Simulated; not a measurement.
# Cr2Hg3Cl8S2, a composed functional: a self-consistent calculation at fixed positions

Program: an electronic-structure code (development build), plane waves with its own PAW datasets. The cell is a known structure type with other elements put in, at an estimated volume. It was generated, and needn't be a real material.

## Input

Lengths are in Å, energies in eV and positions fractional. Keys for the starting density, mixing and convergence are left out.

```yaml
crystal:
  lattice:
    - [0.0, 7.072387, 0.0]
    - [6.196417, -3.536194, 0.0]
    - [3.977415, 0.0, -7.928886]
  atoms:
    - { symbol: Cr, position: [0.12713, 0.25426, 0.57378] }
    - { symbol: Cr, position: [0.87287, 0.74574, 0.42622] }
    - { symbol: Hg, position: [0.5, 0.5, 0.0] }
    - { symbol: Hg, position: [0.0, 0.5, 0.0] }
    - { symbol: Hg, position: [0.5, 0.0, 0.0] }
    - { symbol: Cl, position: [0.7562, 0.0, 0.5] }
    - { symbol: Cl, position: [0.2438, 0.0, 0.5] }
    - { symbol: Cl, position: [0.45995, 0.3861, 0.71297] }
    - { symbol: Cl, position: [0.07385, 0.6139, 0.28703] }
    - { symbol: Cl, position: [0.54005, 0.6139, 0.28703] }
    - { symbol: Cl, position: [0.92615, 0.3861, 0.71297] }
    - { symbol: Cl, position: [0.95081, 0.90162, 0.8506] }
    - { symbol: Cl, position: [0.04919, 0.09838, 0.1494] }
    - { symbol: S, position: [0.62487, 0.24974, 0.1249] }
    - { symbol: S, position: [0.37513, 0.75026, 0.8751] }
kpoints:
  mp_grid: { grid: [3, 3, 3], shift: [0.0, 0.5, 0.5] }
magnetization:
  spin_polarized: false
scf:
  occupations: { method: fermi_dirac }
  lower_state_search: "off"
hamiltonian:
  pseudopotentials: { kind: paw }
  xc:
    exchange: { pbe: { weight: 1.0, kappa: 0.688, mu: 0.1383 } }
    correlation: pbe
basis:
  ecutwfc: 420
```

## Result

- Free energy: -57986.8820 eV per cell, -3865.7921 eV per atom (its zero depends on the PAW datasets)
- Energy extrapolated to zero smearing: -57986.5325 eV per cell
- Valence electrons: 156
- k-points at the start of the run: 10
- Spin: not polarised

Electrons near each atom are the smooth valence density's integral over a sphere (radii in Å: Cr 1.40, Hg 1.40, Cl 1.28, S 1.32). The spheres may overlap, only waves up to 11 Å⁻¹ are summed, and the values aren't ionic charges.

| Atom | Electrons |
|---|---|
| Cr 1 | 12.71 |
| Cr 2 | 12.71 |
| Hg 3 | 18.77 |
| Hg 4 | 18.77 |
| Hg 5 | 18.76 |
| Cl 6 | 6.09 |
| Cl 7 | 6.09 |
| Cl 8 | 6.12 |
| Cl 9 | 6.12 |
| Cl 10 | 6.12 |
| Cl 11 | 6.12 |
| Cl 12 | 6.16 |
| Cl 13 | 6.16 |
| S 14 | 5.62 |
| S 15 | 5.62 |

Long-wave Fourier components of the smooth valence density, as its integral over the cell times exp(-iG·r), in electrons:

| h k l | d, Å | Re | Im |
|---|---|---|---|
| 0 0 1 | 7.929 | 28.6 | 0.00 |
| 0 1 1 | 5.967 | -5.25 | 0.00 |
| 1 0 0 | 5.961 | 3.65 | 0.00 |
| 1 -1 0 | 5.961 | 3.65 | 0.00 |
| 0 1 0 | 5.539 | -14.0 | 0.00 |
| 1 0 1 | 5.436 | -23.0 | 0.00 |
| 1 -1 -1 | 5.436 | -23.0 | 0.00 |
| 1 0 -1 | 4.293 | -34.5 | 0.00 |
| 1 -1 1 | 4.293 | -34.5 | 0.00 |
| 0 1 2 | 4.249 | -31.7 | 0.00 |
| 0 0 2 | 3.964 | 47.2 | 0.00 |
| 0 1 -1 | 3.809 | -27.4 | 0.00 |
| 1 -1 -2 | 3.744 | -16.3 | 0.00 |
| 1 0 2 | 3.744 | -16.3 | 0.00 |

This state isn't known to be the ground state.
